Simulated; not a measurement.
# Ba2BiYO6, PBE: a self-consistent calculation at fixed positions

Program: an electronic-structure code (development build), plane waves with its own PAW datasets. The cell matches entry 2002487 of the Crystallography Open Database, at 0.999 times its volume per atom.

## Input

Lengths are in Å, energies in eV and positions fractional. Keys for the starting density, mixing and convergence are left out.

```yaml
crystal:
  lattice:
    - [0.0, 4.281933, 4.281933]
    - [4.281933, 0.0, 4.281933]
    - [4.281933, 4.281933, 0.0]
  atoms:
    - { symbol: Ba, position: [0.25, 0.25, 0.25] }
    - { symbol: Ba, position: [0.75, 0.75, 0.75] }
    - { symbol: Bi, position: [0.0, 0.0, 0.0] }
    - { symbol: "Y", position: [0.5, 0.5, 0.5] }
    - { symbol: O, position: [0.754, 0.246, 0.246] }
    - { symbol: O, position: [0.246, 0.754, 0.246] }
    - { symbol: O, position: [0.246, 0.754, 0.754] }
    - { symbol: O, position: [0.754, 0.246, 0.754] }
    - { symbol: O, position: [0.246, 0.246, 0.754] }
    - { symbol: O, position: [0.754, 0.754, 0.246] }
kpoints:
  mp_grid: { grid: [4, 4, 4], shift: [0.0, 0.0, 0.0] }
magnetization:
  spin_polarized: false
scf:
  occupations: { method: fermi_dirac }
  lower_state_search: "off"
hamiltonian:
  pseudopotentials: { kind: paw }
  xc: pbe
basis:
  ecutwfc: 420
```

## Result

- Free energy: -31558.0770 eV per cell, -3155.8077 eV per atom (its zero depends on the PAW datasets)
- Energy extrapolated to zero smearing: -31558.0770 eV per cell
- Valence electrons: 82
- k-points at the start of the run: 8
- Spin: not polarised

Electrons near each atom are the smooth valence density's integral over a sphere (radii in Å: Ba 1.40, Bi 1.40, Y 1.40, O 0.95). The spheres may overlap, only waves up to 11 Å⁻¹ are summed, and the values aren't ionic charges.

| Atom | Electrons |
|---|---|
| Ba 1 | 7.34 |
| Ba 2 | 7.34 |
| Bi 3 | 13.18 |
| Y 4 | 9.32 |
| O 5 | 5.68 |
| O 6 | 5.68 |
| O 7 | 5.68 |
| O 8 | 5.68 |
| O 9 | 5.68 |
| O 10 | 5.68 |

Long-wave Fourier components of the smooth valence density, as its integral over the cell times exp(-iG·r), in electrons:

| h k l | d, Å | Re | Im |
|---|---|---|---|
| 0 0 1 | 4.944 | 4.12 | 0.00 |
| 0 1 0 | 4.944 | 4.12 | 0.00 |
| 1 0 0 | 4.944 | 4.12 | 0.00 |
| 1 1 1 | 4.944 | 4.12 | 0.00 |
| 0 1 1 | 4.282 | 17.1 | 0.00 |
| 1 0 1 | 4.282 | 17.1 | 0.00 |
| 1 1 0 | 4.282 | 17.1 | 0.00 |
| 0 1 -1 | 3.028 | 11.0 | 0.00 |
| 1 0 -1 | 3.028 | 11.0 | 0.00 |
| 1 1 2 | 3.028 | 11.0 | 0.00 |
| 1 2 1 | 3.028 | 11.0 | 0.00 |
| 1 -1 0 | 3.028 | 11.0 | 0.00 |
| 2 1 1 | 3.028 | 11.0 | 0.00 |
| 0 1 2 | 2.582 | 1.97 | 0.00 |

This state isn't known to be the ground state.
